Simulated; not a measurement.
# Si2Y, a composed functional: a self-consistent calculation at fixed positions

Program: an electronic-structure code (development build), plane waves with its own PAW datasets. The cell matches entry 1541215 of the Crystallography Open Database, at 0.982 times its volume per atom.

## Input

Lengths are in Å, energies in eV and positions fractional. Keys for the starting density, mixing and convergence are left out.

```yaml
crystal:
  lattice:
    - [3.826132, 0.0, 0.0]
    - [-1.913066, 3.31353, 0.0]
    - [0.0, 0.0, 4.114335]
  atoms:
    - { symbol: Si, position: [0.3333, 0.6667, 0.5] }
    - { symbol: Si, position: [0.6666, 0.3333, 0.5] }
    - { symbol: "Y", position: [0.0, 0.0, 0.0] }
kpoints:
  mp_grid: { grid: [5, 5, 5], shift: [0.0, 0.0, 0.0] }
magnetization:
  spin_polarized: false
scf:
  occupations: { method: fermi_dirac }
  lower_state_search: "off"
hamiltonian:
  pseudopotentials: { kind: paw }
  xc: { exchange: r2scan, correlation: pbe }
basis:
  ecutwfc: 500
```

## Result

- Free energy: -5139.0632 eV per cell, -1713.0211 eV per atom (its zero depends on the PAW datasets)
- Energy extrapolated to zero smearing: -5139.0511 eV per cell
- Valence electrons: 19
- k-points at the start of the run: 27
- Spin: not polarised

Electrons near each atom are the smooth valence density's integral over a sphere (radii in Å: Si 1.40, Y 1.40). The spheres may overlap, only waves up to 11 Å⁻¹ are summed, and the values aren't ionic charges.

| Atom | Electrons |
|---|---|
| Si 1 | 4.01 |
| Si 2 | 4.01 |
| Y 3 | 8.98 |

Long-wave Fourier components of the smooth valence density, as its integral over the cell times exp(-iG·r), in electrons:

| h k l | d, Å | Re | Im |
|---|---|---|---|
| 0 0 1 | 4.114 | 2.94 | 0.00 |
| 0 1 0 | 3.313 | 4.41 | 0.00 |
| 1 0 0 | 3.313 | 4.41 | 0.00 |
| 1 -1 0 | 3.313 | 4.41 | 0.00 |
| 0 1 1 | 2.581 | 4.93 | 0.00 |
| 0 1 -1 | 2.581 | 4.93 | 0.00 |
| 1 0 1 | 2.581 | 4.93 | 0.00 |
| 1 0 -1 | 2.581 | 4.93 | 0.00 |
| 1 -1 1 | 2.581 | 4.93 | 0.00 |
| 1 -1 -1 | 2.581 | 4.93 | 0.00 |
| 0 0 2 | 2.057 | 3.06 | 0.00 |
| 1 1 0 | 1.913 | 2.43 | 0.00 |
| 1 -2 0 | 1.913 | 2.43 | 0.00 |
| 2 -1 0 | 1.913 | 2.43 | 0.00 |

This state isn't known to be the ground state.
